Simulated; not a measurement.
# BaAlGeH, r2SCAN with spin-orbit coupling: a self-consistent calculation at fixed positions

Program: an electronic-structure code (development build), plane waves with its own PAW datasets. The cell is strained, with displaced atoms. It was generated, and needn't be a real material.

## Input

Lengths are in Å, energies in eV and positions fractional. Keys for the starting density, mixing and convergence are left out.

```yaml
crystal:
  lattice:
    - [2.157089, 3.757139, -0.024115]
    - [-2.09595, 3.72184, -0.00518]
    - [-0.022731, -0.020305, 5.15394]
  atoms:
    - { symbol: Ba, position: [0.001913, 0.003336, 0.000575] }
    - { symbol: Al, position: [0.655326, 0.676699, 0.533342] }
    - { symbol: Ge, position: [0.338914, 0.32989, 0.453969] }
    - { symbol: H, position: [0.670571, 0.661929, 0.866739] }
kpoints:
  mp_grid: { grid: [5, 5, 4], shift: [0.5, 0.5, 0.0] }
magnetization:
  noncollinear: true
  spin_orbit: true
scf:
  occupations: { method: fermi_dirac }
hamiltonian:
  pseudopotentials: { kind: paw_fr }
  xc: r2scan
basis:
  ecutwfc: 500
```

## Result

- Free energy: -10809.9131 eV per cell, -2702.4783 eV per atom (its zero depends on the PAW datasets)
- Energy extrapolated to zero smearing: -10809.9129 eV per cell
- Valence electrons: 28
- k-points at the start of the run: 51
- Spin: spinor wavefunctions, with every site's spin moment under 0.01 μB

Electrons near each atom are the smooth valence density's integral over a sphere (radii in Å: Ba 1.40, Al 1.40, Ge 1.40, H 0.66). The spheres may overlap, only waves up to 11 Å⁻¹ are summed, and the values aren't ionic charges.

| Atom | Electrons |
|---|---|
| Ba 1 | 7.41 |
| Al 2 | 2.27 |
| Ge 3 | 13.16 |
| H 4 | 0.71 |

Long-wave Fourier components of the smooth valence density, as its integral over the cell times exp(-iG·r), in electrons:

| h k l | d, Å | Re | Im |
|---|---|---|---|
| 0 0 1 | 5.154 | -6.16 | -2.47 |
| 1 1 0 | 3.739 | -1.51 | 7.82 |
| 1 0 0 | 3.723 | -2.02 | -7.79 |
| 0 1 0 | 3.671 | -1.44 | -8.08 |
| 1 1 -1 | 3.038 | 5.02 | -9.35 |
| 1 0 -1 | 3.034 | 11.5 | 6.84 |
| 1 1 1 | 3.015 | 11.1 | -7.29 |
| 1 0 1 | 3.002 | 5.42 | 9.05 |
| 0 1 1 | 2.995 | 4.80 | 9.09 |
| 0 1 -1 | 2.985 | 10.8 | 7.13 |
| 0 0 2 | 2.577 | 9.83 | 5.41 |
| 2 1 0 | 2.166 | 9.59 | -0.45 |
| 1 2 0 | 2.135 | 9.36 | 0.02 |
| 1 0 -2 | 2.130 | -4.99 | -3.01 |

This state isn't known to be the ground state.
